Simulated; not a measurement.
# As3Ti2Cu, a composed functional: a self-consistent calculation at fixed positions

Program: an electronic-structure code (development build), plane waves with its own PAW datasets. The cell is a known structure type with other elements put in, then strained and with its atoms displaced. It was generated, and needn't be a real material.

## Input

Lengths are in Å, energies in eV and positions fractional. Keys for the starting density, mixing and convergence are left out.

```yaml
crystal:
  lattice:
    - [3.641781, 0.053043, -0.019672]
    - [0.053043, 3.677786, 0.043475]
    - [-0.04334, 0.095779, 8.406253]
  atoms:
    - { symbol: As, position: [0.983144, 0.527878, 0.374138] }
    - { symbol: As, position: [0.468317, 0.988822, 0.61863] }
    - { symbol: Ti, position: [0.00899, 0.49158, 0.741809] }
    - { symbol: Ti, position: [0.479486, 0.979, 0.284319] }
    - { symbol: As, position: [0.529448, 0.473181, 0.98528] }
    - { symbol: Cu, position: [0.015318, 0.027272, 0.003684] }
kpoints:
  mp_grid: { grid: [5, 5, 2], shift: [0.0, 0.0, 0.5] }
magnetization:
  spin_polarized: false
scf:
  occupations: { method: fermi_dirac }
  lower_state_search: "off"
hamiltonian:
  pseudopotentials: { kind: paw }
  xc: { exchange: { b88: 0.34, rpbe: 0.66 }, correlation: lyp }
basis:
  ecutwfc: 420
```

## Result

- Free energy: -26235.0854 eV per cell, -4372.5142 eV per atom (its zero depends on the PAW datasets)
- Energy extrapolated to zero smearing: -26235.0278 eV per cell
- Valence electrons: 88
- k-points at the start of the run: 25
- Spin: not polarised

Electrons near each atom are the smooth valence density's integral over a sphere (radii in Å: As 1.40, Ti 1.40, Cu 1.40). The spheres may overlap, only waves up to 11 Å⁻¹ are summed, and the values aren't ionic charges.

| Atom | Electrons |
|---|---|
| As 1 | 14.10 |
| As 2 | 14.06 |
| Ti 3 | 10.71 |
| Ti 4 | 10.73 |
| As 5 | 14.14 |
| Cu 6 | 18.57 |

Long-wave Fourier components of the smooth valence density, as its integral over the cell times exp(-iG·r), in electrons:

| h k l | d, Å | Re | Im |
|---|---|---|---|
| 0 0 1 | 8.404 | 9.05 | 0.68 |
| 0 0 2 | 4.202 | 11.9 | 4.37 |
| 0 1 0 | 3.676 | 4.43 | -1.15 |
| 1 0 0 | 3.640 | 4.76 | -2.03 |
| 0 1 1 | 3.397 | 5.07 | -8.52 |
| 1 0 -1 | 3.354 | 4.64 | 2.22 |
| 0 1 -1 | 3.339 | 0.31 | -4.59 |
| 1 0 1 | 3.327 | 7.66 | 0.80 |
| 0 0 3 | 2.801 | 41.5 | 1.19 |
| 0 1 2 | 2.799 | 4.84 | -22.3 |
| 1 0 -2 | 2.767 | 6.21 | -11.5 |
| 1 0 2 | 2.736 | 0.30 | 14.2 |
| 0 1 -2 | 2.735 | 7.32 | 13.2 |
| 1 1 0 | 2.625 | -8.34 | -7.22 |

This state isn't known to be the ground state.
